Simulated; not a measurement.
# TbO2, PBEsol +U with spin-orbit coupling: a self-consistent calculation at fixed positions

Program: an electronic-structure code (development build), plane waves with its own PAW datasets. The cell is a known structure type with other elements put in, at an estimated volume. It was generated, and needn't be a real material.

## Input

Lengths are in Å, energies in eV and positions fractional. Keys for the starting density, mixing and convergence are left out.

```yaml
crystal:
  lattice:
    - [0.0, 2.63489244, 2.63489244]
    - [2.63489244, 0.0, 2.63489244]
    - [2.63489244, 2.63489244, 0.0]
  atoms:
    - { symbol: Tb, position: [0.0, 0.0, 0.0] }
    - { symbol: O, position: [0.25, 0.25, 0.25] }
    - { symbol: O, position: [0.75, 0.75, 0.75] }
kpoints:
  mp_grid: { grid: [6, 6, 6], shift: [0.0, 0.0, 0.0] }
magnetization:
  noncollinear: true
  spin_orbit: true
scf:
  occupations: { method: gaussian, width: 0.0492 }
hamiltonian:
  pseudopotentials: { kind: paw_fr }
  xc: pbesol
  hubbard:
    projectors: all-electron-ortho-atomic
    sites: [{ species: Tb, l: f, u_eff: 6.32 }]
basis:
  ecutwfc: 420
```

## Result

- Free energy: -10967.0586 eV per cell, -3655.6862 eV per atom (its zero depends on the PAW datasets)
- Energy extrapolated to zero smearing: -10967.0525 eV per cell
- Valence electrons: 31
- k-points at the start of the run: 112 (the crystal's symmetry wasn't imposed)
- Spin: spinor wavefunctions, with every site's spin moment under 0.01 μB

Electrons near each atom are the smooth valence density's integral over a sphere (radii in Å: Tb 1.40, O 0.95). The spheres may overlap, only waves up to 11 Å⁻¹ are summed, and the values aren't ionic charges.

| Atom | Electrons |
|---|---|
| Tb 1 | 17.06 |
| O 2 | 5.63 |
| O 3 | 5.63 |

Eigenvalues of the Hubbard occupation matrices (spin and orbital together):

- Tb 1 4f: 0.01 0.01 0.01 0.01 0.03 0.03 0.98 0.98 0.99 0.99 0.99 0.99 1.00 1.00

Long-wave Fourier components of the smooth valence density, as its integral over the cell times exp(-iG·r), in electrons:

| h k l | d, Å | Re | Im |
|---|---|---|---|
| 0 0 1 | 3.042 | 11.7 | 0.00 |
| 0 1 0 | 3.042 | 11.7 | 0.00 |
| 1 0 0 | 3.042 | 11.7 | 0.00 |
| 1 1 1 | 3.042 | 11.7 | 0.00 |
| 0 1 1 | 2.635 | 2.18 | 0.00 |
| 1 0 1 | 2.635 | 2.18 | 0.00 |
| 1 1 0 | 2.635 | 2.18 | 0.00 |
| 0 1 -1 | 1.863 | 12.2 | 0.00 |
| 1 0 -1 | 1.863 | 12.2 | 0.00 |
| 1 1 2 | 1.863 | 12.2 | 0.00 |
| 1 -1 0 | 1.863 | 12.2 | 0.00 |
| 1 2 1 | 1.863 | 12.2 | 0.00 |
| 2 1 1 | 1.863 | 12.2 | 0.00 |
| 0 1 2 | 1.589 | 5.16 | 0.00 |

A later search on this cell and these settings reached a lower state, so the state above isn't the ground state. An open f shell has many self-consistent states, and a run often ends in a higher one.
